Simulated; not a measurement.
# Si2LuAu2, r2SCAN: a self-consistent calculation at fixed positions

Program: an electronic-structure code (development build), plane waves with its own PAW datasets. The cell is a known structure type with other elements put in, at an estimated volume. It was generated, and needn't be a real material.

## Input

Lengths are in Å, energies in eV and positions fractional. Keys for the starting density, mixing and convergence are left out.

```yaml
crystal:
  lattice:
    - [0.0, 4.15539, 0.0]
    - [4.15539, 0.0, 0.0]
    - [2.077695, 2.077695, -5.042389]
  atoms:
    - { symbol: Si, position: [0.37, 0.37, 0.26] }
    - { symbol: Si, position: [0.63, 0.63, 0.74] }
    - { symbol: Lu, position: [0.0, 0.0, 0.0] }
    - { symbol: Au, position: [0.75, 0.25, 0.5] }
    - { symbol: Au, position: [0.25, 0.75, 0.5] }
kpoints:
  mp_grid: { grid: [5, 5, 4], shift: [0.0, 0.0, 0.5] }
magnetization:
  spin_polarized: false
scf:
  occupations: { method: fermi_dirac }
  lower_state_search: "off"
hamiltonian:
  pseudopotentials: { kind: paw }
  xc: r2scan
basis:
  ecutwfc: 500
```

## Result

- Free energy: -42350.4527 eV per cell, -8470.0905 eV per atom (its zero depends on the PAW datasets)
- Energy extrapolated to zero smearing: -42350.4425 eV per cell
- Valence electrons: 71
- k-points at the start of the run: 30
- Spin: not polarised

Electrons near each atom are the smooth valence density's integral over a sphere (radii in Å: Si 1.40, Lu 1.40, Au 1.40). The spheres may overlap, only waves up to 11 Å⁻¹ are summed, and the values aren't ionic charges.

| Atom | Electrons |
|---|---|
| Si 1 | 3.85 |
| Si 2 | 3.85 |
| Lu 3 | 22.74 |
| Au 4 | 18.35 |
| Au 5 | 18.35 |

Long-wave Fourier components of the smooth valence density, as its integral over the cell times exp(-iG·r), in electrons:

| h k l | d, Å | Re | Im |
|---|---|---|---|
| 0 0 1 | 5.042 | -10.6 | 0.00 |
| 0 1 0 | 3.842 | 16.8 | 0.00 |
| 0 1 1 | 3.842 | 16.8 | 0.00 |
| 1 0 0 | 3.842 | 16.8 | 0.00 |
| 1 0 1 | 3.842 | 16.8 | 0.00 |
| 1 1 1 | 2.938 | -4.16 | 0.00 |
| 1 -1 0 | 2.938 | -4.15 | 0.00 |
| 0 1 2 | 2.614 | 16.7 | 0.00 |
| 0 1 -1 | 2.614 | 16.7 | 0.00 |
| 1 0 2 | 2.614 | 16.7 | 0.00 |
| 1 0 -1 | 2.614 | 16.7 | 0.00 |
| 1 1 0 | 2.539 | 35.0 | 0.00 |
| 1 1 2 | 2.539 | 35.0 | 0.00 |
| 1 -1 1 | 2.539 | 35.0 | 0.00 |

This state isn't known to be the ground state.
